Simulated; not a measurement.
# Y4As4, r2SCANh: a self-consistent calculation at fixed positions

Program: an electronic-structure code (development build), plane waves with its own PAW datasets. The cell is strained, with displaced atoms. It was generated, and needn't be a real material.

## Input

Lengths are in Å, energies in eV and positions fractional. Keys for the starting density, mixing and convergence are left out.

```yaml
crystal:
  lattice:
    - [-2.995931, 2.659981, 5.795846]
    - [2.700861, -3.006926, 5.821784]
    - [2.89212, 2.877177, -0.160504]
  atoms:
    - { symbol: "Y", position: [0.223541, 0.263521, 0.984199] }
    - { symbol: "Y", position: [0.283616, 0.709834, 0.491082] }
    - { symbol: "Y", position: [0.761183, 0.273509, 0.46793] }
    - { symbol: "Y", position: [0.74256, 0.748212, 0.992031] }
    - { symbol: As, position: [0.004343, 0.999603, 0.036775] }
    - { symbol: As, position: [0.029065, 0.486269, 0.508348] }
    - { symbol: As, position: [0.504962, 0.964866, 0.509991] }
    - { symbol: As, position: [0.49482, 0.497489, 0.949093] }
kpoints:
  mp_grid: { grid: [2, 2, 3], shift: [0, 0, 0] }
magnetization:
  spin_polarized: false
scf:
  occupations: { method: methfessel_paxton, width: 0.016 }
hamiltonian:
  pseudopotentials: { kind: paw }
  xc: r2scanh
basis:
  ecutwfc: 500
```

## Result

The hybrid ran on the mesh above. Its free energy and density were then corrected to a 3×3×5 mesh, by adding the change that an r2SCAN run showed between the two meshes.

- Free energy: -34908.0595 eV per cell, -4363.5074 eV per atom (its zero depends on the PAW datasets)
- Valence electrons: 104
- k-points at the start of the run: 8
- Spin: not polarised

Electrons near each atom are the smooth valence density's integral over a sphere (radii in Å: Y 1.40, As 1.40). The spheres may overlap, only waves up to 11 Å⁻¹ are summed, and the values aren't ionic charges.

| Atom | Electrons |
|---|---|
| Y 1 | 8.91 |
| Y 2 | 8.98 |
| Y 3 | 8.84 |
| Y 4 | 8.86 |
| As 5 | 14.26 |
| As 6 | 14.49 |
| As 7 | 14.30 |
| As 8 | 14.50 |

Long-wave Fourier components of the smooth valence density, as the integral over the cell of the density times exp(-iG·r), in electrons:

| h k l | d, Å | Re | Im |
|---|---|---|---|
| 0 1 0 | 6.624 | -4.66 | 1.52 |
| 1 0 0 | 6.583 | -0.41 | -2.62 |
| 1 1 0 | 5.795 | 0.13 | -3.66 |
| 0 0 1 | 4.070 | -0.78 | 1.69 |
| 1 -1 0 | 4.018 | 1.33 | 10.6 |
| 1 0 -1 | 3.540 | 0.68 | 7.39 |
| 0 1 -1 | 3.532 | 3.01 | 4.21 |
| 1 2 0 | 3.491 | -2.60 | -5.36 |
| 2 1 0 | 3.473 | 0.08 | 3.02 |
| 1 1 -1 | 3.461 | 19.8 | 4.21 |
| 0 1 1 | 3.407 | 1.66 | -7.29 |
| 1 0 1 | 3.388 | 3.21 | -4.92 |
| 0 2 0 | 3.312 | 19.9 | 6.65 |
| 2 0 0 | 3.292 | 20.2 | -3.68 |

This state isn't known to be the ground state.
